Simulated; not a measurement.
# Ni2Te2, r2SCAN +U: a self-consistent calculation at fixed positions

Program: an electronic-structure code (development build), plane waves with its own PAW datasets. The cell is a known structure type with other elements put in, at an estimated volume. It was generated, and needn't be a real material.

## Input

Lengths are in Å, energies in eV and positions fractional. Keys for the starting density, mixing and convergence are left out.

```yaml
crystal:
  lattice:
    - [2.83265279, 2.83265279, 0.0]
    - [-2.83265279, 2.83265279, 0.0]
    - [0.0, 0.0, 5.66530557]
  symmetry: { detect: false, time_reversal: true }
  atoms:
    - { symbol: Ni, position: [0.0, 0.0, 0.0], spin: 2.0 }
    - { symbol: Ni, position: [0.5, 0.5, 0.5], spin: -2.0 }
    - { symbol: Te, position: [0.0, 0.0, 0.5] }
    - { symbol: Te, position: [0.5, 0.5, 0.0] }
kpoints:
  mp_grid: { grid: [5, 5, 3], shift: [0.0, 0.0, 0.5] }
magnetization:
  spin_polarized: true
scf:
  occupations: { method: fermi_dirac, width: 0.0104 }
hamiltonian:
  pseudopotentials: { kind: paw }
  xc: r2scan
  hubbard:
    projectors: all-electron-ortho-atomic
    sites: [{ species: Ni, l: d, u_eff: 2.87 }]
basis:
  ecutwfc: 500
```

## Result

- Free energy: -25678.1715 eV per cell, -6419.5429 eV per atom (its zero depends on the PAW datasets)
- Energy extrapolated to zero smearing: -25678.1712 eV per cell
- Valence electrons: 68
- k-points at the start of the run: 38
- Spin: collinear
- Total spin moment of the cell: about -0.2 μB

Electrons near each atom are the smooth valence density's integral over a sphere (radii in Å: Ni 1.38, Te 1.40). The spheres may overlap, only waves up to 11 Å⁻¹ are summed, and the values aren't ionic charges. The spin moments are the program's own, from other spheres that don't overlap.

| Atom | Electrons | Spin moment, μB |
|---|---|---|
| Ni 1 | 17.06 | 1.16 |
| Ni 2 | 17.03 | -1.29 |
| Te 3 | 14.13 | -0.02 |
| Te 4 | 14.14 | -0.03 |

Long-wave Fourier components of the smooth valence density, as the integral over the cell of the density times exp(-iG·r), in electrons:

| h k l | d, Å | Re | Im |
|---|---|---|---|
| 0 0 1 | 5.665 | 0.02 | 0.00 |
| 0 1 1 | 3.271 | 7.99 | 0.00 |
| 0 1 -1 | 3.271 | 7.99 | 0.00 |
| 1 0 1 | 3.271 | 7.99 | 0.00 |
| 1 0 -1 | 3.271 | 7.99 | 0.00 |
| 1 1 0 | 2.833 | 44.0 | 0.00 |
| 1 -1 0 | 2.833 | 44.1 | 0.00 |
| 0 0 2 | 2.833 | 44.1 | 0.00 |
| 1 -1 1 | 2.534 | 0.04 | 0.00 |
| 1 -1 -1 | 2.534 | 0.04 | 0.00 |
| 0 2 0 | 2.003 | 33.0 | 0.00 |
| 2 0 0 | 2.003 | 33.0 | 0.00 |
| 1 1 2 | 2.003 | 33.0 | 0.00 |
| 1 1 -2 | 2.003 | 33.0 | 0.00 |

This state isn't known to be the ground state.
